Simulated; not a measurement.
# Ag6AuGd3, r2SCAN: a self-consistent calculation at fixed positions

Program: an electronic-structure code (development build), plane waves with its own PAW datasets. The cell is a known structure type with other elements put in, at an estimated volume. It was generated, and needn't be a real material.

## Input

Lengths are in Å, energies in eV and positions fractional. Keys for the starting density, mixing and convergence are left out.

```yaml
crystal:
  lattice:
    - [4.22648, 0.0, 0.0]
    - [-0.120096, 6.441848, 0.0]
    - [-1.813553, -0.106042, 7.924661]
  atoms:
    - { symbol: Ag, position: [0.13, 0.797, 0.793] }
    - { symbol: Ag, position: [0.87, 0.203, 0.207] }
    - { symbol: Au, position: [0.0, 0.0, 0.0] }
    - { symbol: Gd, position: [0.0, 0.0, 0.5] }
    - { symbol: Ag, position: [0.162, 0.303, 0.885] }
    - { symbol: Ag, position: [0.838, 0.697, 0.115] }
    - { symbol: Gd, position: [0.39013, 0.47242, 0.23472] }
    - { symbol: Gd, position: [0.60987, 0.52758, 0.76528] }
    - { symbol: Ag, position: [0.484, 0.741, 0.4778] }
    - { symbol: Ag, position: [0.516, 0.259, 0.5222] }
kpoints:
  mp_grid: { grid: [5, 3, 3], shift: [0.5, 0.0, 0.5] }
magnetization:
  spin_polarized: false
scf:
  occupations: { method: fermi_dirac }
  lower_state_search: standard
hamiltonian:
  pseudopotentials: { kind: paw }
  xc: r2scan
basis:
  ecutwfc: 500
```

## Result

- Free energy: -86793.8725 eV per cell, -8679.3872 eV per atom (its zero depends on the PAW datasets)
- Energy extrapolated to zero smearing: -86793.6630 eV per cell
- Valence electrons: 187
- k-points at the start of the run: 23
- Spin: not polarised

Electrons near each atom are the smooth valence density's integral over a sphere (radii in Å: Ag 1.40, Au 1.40, Gd 1.40). The spheres may overlap, only waves up to 11 Å⁻¹ are summed, and the values aren't ionic charges.

| Atom | Electrons |
|---|---|
| Ag 1 | 18.49 |
| Ag 2 | 18.49 |
| Au 3 | 18.53 |
| Gd 4 | 16.12 |
| Ag 5 | 18.40 |
| Ag 6 | 18.40 |
| Gd 7 | 16.14 |
| Gd 8 | 16.14 |
| Ag 9 | 18.38 |
| Ag 10 | 18.38 |

Long-wave Fourier components of the smooth valence density, as its integral over the cell times exp(-iG·r), in electrons:

| h k l | d, Å | Re | Im |
|---|---|---|---|
| 0 0 1 | 7.925 | 5.35 | 0.00 |
| 0 1 0 | 6.441 | -1.36 | 0.00 |
| 0 1 -1 | 5.032 | 5.26 | 0.00 |
| 0 1 1 | 4.966 | -14.9 | 0.00 |
| 1 0 0 | 4.119 | 14.0 | 0.00 |
| 1 0 -1 | 4.043 | 25.3 | 0.00 |
| 0 0 2 | 3.962 | 8.76 | 0.00 |
| 1 -1 0 | 3.504 | 48.1 | 0.00 |
| 1 -1 -1 | 3.446 | -10.3 | 0.00 |
| 1 1 0 | 3.437 | 41.9 | 0.00 |
| 1 1 -1 | 3.403 | -20.9 | 0.00 |
| 0 1 -2 | 3.395 | 33.6 | 0.00 |
| 1 0 1 | 3.361 | 61.6 | 0.00 |
| 0 1 2 | 3.355 | 41.2 | 0.00 |

This state isn't known to be the ground state.
